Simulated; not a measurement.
# Sn4Zn4Ba2, revPBE: a self-consistent calculation at fixed positions

Program: an electronic-structure code (development build), plane waves with its own PAW datasets. The cell matches entry 7222661 of the Crystallography Open Database, at 1.026 times its volume per atom.

## Input

Lengths are in Å, energies in eV and positions fractional. Keys for the starting density, mixing and convergence are left out.

```yaml
crystal:
  lattice:
    - [4.730237, 0.0, 0.0]
    - [0.0, 4.730237, 0.0]
    - [0.0, 0.0, 11.427204]
  atoms:
    - { symbol: Sn, position: [0.0, 0.5, 0.866] }
    - { symbol: Sn, position: [0.5, 0.0, 0.134] }
    - { symbol: Zn, position: [0.0, 0.5, 0.614] }
    - { symbol: Zn, position: [0.5, 0.0, 0.386] }
    - { symbol: Ba, position: [0.0, 0.5, 0.248] }
    - { symbol: Ba, position: [0.5, 0.0, 0.752] }
    - { symbol: Sn, position: [0.0, 0.0, 0.5] }
    - { symbol: Sn, position: [0.5, 0.5, 0.5] }
    - { symbol: Zn, position: [0.0, 0.0, 0.0] }
    - { symbol: Zn, position: [0.5, 0.5, 0.0] }
kpoints:
  mp_grid: { grid: [4, 4, 2], shift: [0.0, 0.0, 0.5] }
magnetization:
  spin_polarized: false
scf:
  occupations: { method: cold, width: 0.0197 }
  lower_state_search: "off"
hamiltonian:
  pseudopotentials: { kind: paw }
  xc: revpbe
basis:
  ecutwfc: 420
```

## Result

- Free energy: -49329.3250 eV per cell, -4932.9325 eV per atom (its zero depends on the PAW datasets)
- Energy extrapolated to zero smearing: -49329.3244 eV per cell
- Valence electrons: 124
- k-points at the start of the run: 6
- Spin: not polarised

Electrons near each atom are the smooth valence density's integral over a sphere (radii in Å: Sn 1.40, Zn 1.40, Ba 1.40). The spheres may overlap, only waves up to 11 Å⁻¹ are summed, and the values aren't ionic charges.

| Atom | Electrons |
|---|---|
| Sn 1 | 12.29 |
| Sn 2 | 12.29 |
| Zn 3 | 11.33 |
| Zn 4 | 11.33 |
| Ba 5 | 7.43 |
| Ba 6 | 7.43 |
| Sn 7 | 12.36 |
| Sn 8 | 12.36 |
| Zn 9 | 11.11 |
| Zn 10 | 11.11 |

Long-wave Fourier components of the smooth valence density, as its integral over the cell times exp(-iG·r), in electrons:

| h k l | d, Å | Re | Im |
|---|---|---|---|
| 0 0 1 | 11.427 | -2.96 | 0.00 |
| 0 0 2 | 5.714 | 31.0 | 0.00 |
| 0 1 1 | 4.371 | 0.00 | -17.5 |
| 0 1 -1 | 4.371 | 0.00 | 17.5 |
| 1 0 1 | 4.371 | 0.00 | 17.5 |
| 1 0 -1 | 4.371 | 0.00 | -17.5 |
| 0 0 3 | 3.809 | -6.58 | 0.00 |
| 0 1 2 | 3.644 | 0.00 | -0.26 |
| 0 1 -2 | 3.644 | 0.00 | 0.26 |
| 1 0 2 | 3.644 | 0.00 | 0.26 |
| 1 0 -2 | 3.644 | 0.00 | -0.26 |
| 1 1 0 | 3.345 | -8.05 | 0.00 |
| 1 -1 0 | 3.345 | -8.05 | 0.00 |
| 1 1 1 | 3.210 | 1.79 | 0.00 |

This state isn't known to be the ground state.
